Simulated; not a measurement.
# NiTi7O16, r2SCAN: a self-consistent calculation at fixed positions

Program: an electronic-structure code (development build), plane waves with its own PAW datasets. The cell is a crystal's, with a point defect. It was generated, and needn't be a real material.

## Input

Lengths are in Å, energies in eV and positions fractional. Keys for the starting density, mixing and convergence are left out.

```yaml
crystal:
  lattice:
    - [4.58528482, 4.58528482, 0.0]
    - [-4.58528482, 4.58528482, 0.0]
    - [0.0, 0.0, 5.91501742]
  atoms:
    - { symbol: Ni, position: [0.0, 0.0, 0.0], spin: 2.0 }
    - { symbol: Ti, position: [0.0, 0.0, 0.5] }
    - { symbol: Ti, position: [0.5, 0.5, 0.0] }
    - { symbol: Ti, position: [0.5, 0.5, 0.5] }
    - { symbol: Ti, position: [0.5, 0.0, 0.25] }
    - { symbol: Ti, position: [0.5, 0.0, 0.75] }
    - { symbol: Ti, position: [0.0, 0.5, 0.25] }
    - { symbol: Ti, position: [0.0, 0.5, 0.75] }
    - { symbol: O, position: [0.324432679, 0.0, 0.0] }
    - { symbol: O, position: [0.304, 0.0, 0.5] }
    - { symbol: O, position: [0.804, 0.5, 0.0] }
    - { symbol: O, position: [0.804, 0.5, 0.5] }
    - { symbol: O, position: [0.675567321, 0.0, 0.0] }
    - { symbol: O, position: [0.696, 0.0, 0.5] }
    - { symbol: O, position: [0.196, 0.5, 0.0] }
    - { symbol: O, position: [0.196, 0.5, 0.5] }
    - { symbol: O, position: [0.5, 0.696, 0.25] }
    - { symbol: O, position: [0.5, 0.696, 0.75] }
    - { symbol: O, position: [0.0, 0.209318375, 0.266987723] }
    - { symbol: O, position: [0.0, 0.209318375, 0.733012277] }
    - { symbol: O, position: [0.5, 0.304, 0.25] }
    - { symbol: O, position: [0.5, 0.304, 0.75] }
    - { symbol: O, position: [0.0, 0.790681625, 0.266987723] }
    - { symbol: O, position: [0.0, 0.790681625, 0.733012277] }
kpoints:
  mp_grid: { grid: [3, 3, 3], shift: [0.0, 0.0, 0.0] }
magnetization:
  spin_polarized: true
scf:
  occupations: { method: gaussian, width: 0.0186 }
hamiltonian:
  pseudopotentials: { kind: paw }
  xc: r2scan
basis:
  ecutwfc: 500
total_charge: -2
```

## Result

- Free energy: -32483.8288 eV per cell, -1353.4929 eV per atom (its zero depends on the PAW datasets)
- Energy extrapolated to zero smearing: -32483.8288 eV per cell
- Valence electrons: 200
- k-points at the start of the run: 8
- Spin: collinear
- Total spin moment of the cell: about 1.9 μB

Electrons near each atom are the smooth valence density's integral over a sphere (radii in Å: Ni 1.38, Ti 1.40, O 0.95). The spheres may overlap, only waves up to 11 Å⁻¹ are summed, and the values aren't ionic charges. The spin moments are the program's own, from other spheres that don't overlap.

| Atom | Electrons | Spin moment, μB |
|---|---|---|
| Ni 1 | 17.54 | 1.62 |
| Ti 2 | 12.07 | 0.00 |
| Ti 3 | 11.96 | 0.00 |
| Ti 4 | 12.01 | 0.00 |
| Ti 5 | 12.28 | 0.01 |
| Ti 6 | 12.28 | 0.01 |
| Ti 7 | 12.26 | 0.01 |
| Ti 8 | 12.26 | 0.01 |
| O 9 | 5.84 | 0.04 |
| O 10 | 5.84 | 0.00 |
| O 11 | 5.83 | 0.00 |
| O 12 | 5.84 | 0.01 |
| O 13 | 5.84 | 0.04 |
| O 14 | 5.84 | 0.00 |
| O 15 | 5.83 | 0.00 |
| O 16 | 5.84 | 0.01 |
| O 17 | 5.83 | 0.00 |
| O 18 | 5.83 | 0.00 |
| O 19 | 5.81 | 0.05 |
| O 20 | 5.81 | 0.05 |
| O 21 | 5.83 | 0.00 |
| O 22 | 5.83 | 0.00 |
| O 23 | 5.81 | 0.05 |
| O 24 | 5.81 | 0.05 |

Long-wave Fourier components of the smooth valence density, as its integral over the cell times exp(-iG·r), in electrons:

| h k l | d, Å | Re | Im |
|---|---|---|---|
| 0 1 0 | 6.485 | 4.52 | 0.00 |
| 1 0 0 | 6.485 | 5.11 | 0.00 |
| 0 0 1 | 5.915 | 3.89 | 0.00 |
| 1 1 0 | 4.585 | 3.35 | 0.00 |
| 1 -1 0 | 4.585 | 3.35 | 0.00 |
| 0 1 1 | 4.370 | 5.86 | 0.00 |
| 0 1 -1 | 4.370 | 5.86 | 0.00 |
| 1 0 1 | 4.370 | 2.85 | 0.00 |
| 1 0 -1 | 4.370 | 2.85 | 0.00 |
| 1 1 1 | 3.624 | 4.67 | 0.00 |
| 1 1 -1 | 3.624 | 4.67 | 0.00 |
| 1 -1 1 | 3.624 | 4.67 | 0.00 |
| 1 -1 -1 | 3.624 | 4.67 | 0.00 |
| 0 2 0 | 3.242 | 73.0 | 0.00 |

This state isn't known to be the ground state.
